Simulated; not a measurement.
# Cs2Pr2Cd2Te6, a composed functional: a self-consistent calculation at fixed positions

Program: an electronic-structure code (development build), plane waves with its own PAW datasets. The cell is a slab in vacuum. It was generated, and needn't be a real material.

## Input

Lengths are in Å, energies in eV and positions fractional. Keys for the starting density, mixing and convergence are left out.

```yaml
crystal:
  lattice:
    - [4.446909, 0.0, 0.0]
    - [-0.033482, -11.865916, 0.0]
    - [0.0, 0.0, 17.235737]
  atoms:
    - { symbol: Cs, position: [0.33636, 0.768511, 0.036492] }
    - { symbol: Cs, position: [0.804295, 0.242304, 0.050556] }
    - { symbol: Pr, position: [0.263656, 0.510212, 0.274213] }
    - { symbol: Pr, position: [0.341034, 0.983237, 0.268029] }
    - { symbol: Cd, position: [0.773616, 0.240139, 0.315135] }
    - { symbol: Cd, position: [0.798059, 0.749112, 0.255435] }
    - { symbol: Te, position: [0.292225, 0.257892, 0.219116] }
    - { symbol: Te, position: [0.367057, 0.763494, 0.355231] }
    - { symbol: Te, position: [0.804401, 0.423996, 0.412679] }
    - { symbol: Te, position: [0.814949, 0.982609, 0.158755] }
    - { symbol: Te, position: [0.780466, 0.550136, 0.175148] }
    - { symbol: Te, position: [0.789883, 0.027669, 0.409343] }
kpoints:
  mp_grid: { grid: [4, 2, 1], shift: [0.5, 0.5, 0.0] }
magnetization:
  spin_polarized: false
scf:
  occupations: { method: fermi_dirac }
  lower_state_search: standard
hamiltonian:
  pseudopotentials: { kind: paw }
  xc: { exchange: r2scan, correlation: pbesol }
basis:
  ecutwfc: 500
```

## Result

- Free energy: -83898.5450 eV per cell, -6991.5454 eV per atom (its zero depends on the PAW datasets)
- Energy extrapolated to zero smearing: -83898.2681 eV per cell
- Valence electrons: 180
- k-points at the start of the run: 4
- Spin: not polarised

Electrons near each atom are the smooth valence density's integral over a sphere (radii in Å: Cs 1.40, Pr 1.40, Cd 1.40, Te 1.40). The spheres may overlap, only waves up to 11 Å⁻¹ are summed, and the values aren't ionic charges.

| Atom | Electrons |
|---|---|
| Cs 1 | 6.68 |
| Cs 2 | 6.69 |
| Pr 3 | 10.43 |
| Pr 4 | 10.44 |
| Cd 5 | 18.73 |
| Cd 6 | 18.79 |
| Te 7 | 14.28 |
| Te 8 | 14.20 |
| Te 9 | 14.10 |
| Te 10 | 14.29 |
| Te 11 | 14.36 |
| Te 12 | 14.07 |

Long-wave Fourier components of the smooth valence density, as its integral over the cell times exp(-iG·r), in electrons:

| h k l | d, Å | Re | Im |
|---|---|---|---|
| 0 0 1 | 17.236 | -13.4 | -139 |
| 0 1 0 | 11.866 | 5.12 | -1.44 |
| 0 1 1 | 9.774 | 1.35 | 3.45 |
| 0 1 -1 | 9.774 | 0.47 | 8.37 |
| 0 0 2 | 8.618 | -60.1 | 22.7 |
| 0 1 2 | 6.973 | 7.27 | -4.16 |
| 0 1 -2 | 6.973 | -1.71 | -4.91 |
| 0 2 0 | 5.933 | -9.69 | 4.41 |
| 0 0 3 | 5.745 | 15.2 | 10.9 |
| 0 2 1 | 5.610 | -5.93 | 2.45 |
| 0 2 -1 | 5.610 | -6.99 | -16.6 |
| 0 1 3 | 5.171 | -3.98 | -5.69 |
| 0 1 -3 | 5.171 | 8.81 | 6.57 |
| 0 2 2 | 4.887 | 5.02 | -6.45 |

This state isn't known to be the ground state.
